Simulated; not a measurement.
# Cd2P2S6, a composed functional: a self-consistent calculation at fixed positions

Program: an electronic-structure code (development build), plane waves with its own PAW datasets. The cell is strained, with displaced atoms. It was generated, and needn't be a real material.

## Input

Lengths are in Å, energies in eV and positions fractional. Keys for the starting density, mixing and convergence are left out.

```yaml
crystal:
  lattice:
    - [3.006389, 5.328927, -0.048387]
    - [-3.013522, 5.333045, -0.043855]
    - [-3.015875, 1.723462, 6.413971]
  atoms:
    - { symbol: Cd, position: [0.330758, 0.358705, 0.01071] }
    - { symbol: Cd, position: [0.667015, 0.672816, 0.025898] }
    - { symbol: P, position: [0.007913, 0.926196, 0.160513] }
    - { symbol: P, position: [0.963315, 0.083437, 0.847777] }
    - { symbol: S, position: [0.7915, 0.133995, 0.24592] }
    - { symbol: S, position: [0.084354, 0.504794, 0.250785] }
    - { symbol: S, position: [0.353383, 0.834889, 0.264758] }
    - { symbol: S, position: [0.300346, 0.871113, 0.736953] }
    - { symbol: S, position: [0.88379, 0.522791, 0.747748] }
    - { symbol: S, position: [0.618391, 0.167644, 0.757152] }
kpoints:
  mp_grid: { grid: [2, 2, 2], shift: [0, 0, 0] }
magnetization:
  spin_polarized: false
scf:
  occupations: { method: fermi_dirac }
hamiltonian:
  pseudopotentials: { kind: paw }
  xc: { exchange: pbe, correlation: pbe, exx: { coeff: 0.068 } }
basis:
  ecutwfc: 420
```

## Result

The hybrid ran on the mesh above. Its free energy and density were then corrected to a 4×4×3 mesh, by adding the change that a PBE run showed between the two meshes.

- Free energy: -23435.1103 eV per cell, -2343.5110 eV per atom (its zero depends on the PAW datasets)
- Valence electrons: 86
- k-points at the start of the run: 8
- Spin: not polarised

Electrons near each atom are the smooth valence density's integral over a sphere (radii in Å: Cd 1.40, P 1.39, S 1.32). The spheres may overlap, only waves up to 11 Å⁻¹ are summed, and the values aren't ionic charges.

| Atom | Electrons |
|---|---|
| Cd 1 | 18.70 |
| Cd 2 | 18.86 |
| P 3 | 6.62 |
| P 4 | 5.47 |
| S 5 | 6.06 |
| S 6 | 5.44 |
| S 7 | 5.58 |
| S 8 | 5.33 |
| S 9 | 5.28 |
| S 10 | 5.57 |

Long-wave Fourier components of the smooth valence density, as its integral over the cell times exp(-iG·r), in electrons:

| h k l | d, Å | Re | Im |
|---|---|---|---|
| 0 0 1 | 6.426 | 39.4 | -4.20 |
| 1 1 0 | 5.161 | -7.83 | -0.07 |
| 0 1 1 | 5.052 | -10.5 | 2.47 |
| 1 0 0 | 5.043 | -9.14 | 0.69 |
| 1 1 1 | 4.631 | -9.00 | 2.04 |
| 1 0 -1 | 4.622 | -10.0 | 2.73 |
| 0 1 0 | 4.621 | -11.2 | 2.32 |
| 1 1 -1 | 3.606 | -13.0 | 2.46 |
| 0 1 2 | 3.536 | -13.9 | 4.02 |
| 1 0 1 | 3.530 | -13.5 | -0.46 |
| 0 0 2 | 3.213 | 8.53 | -6.23 |
| 1 0 -2 | 3.120 | -16.9 | -3.48 |
| 0 1 -1 | 3.117 | -16.4 | -0.70 |
| 1 1 2 | 3.099 | -15.1 | 5.55 |

This state isn't known to be the ground state.
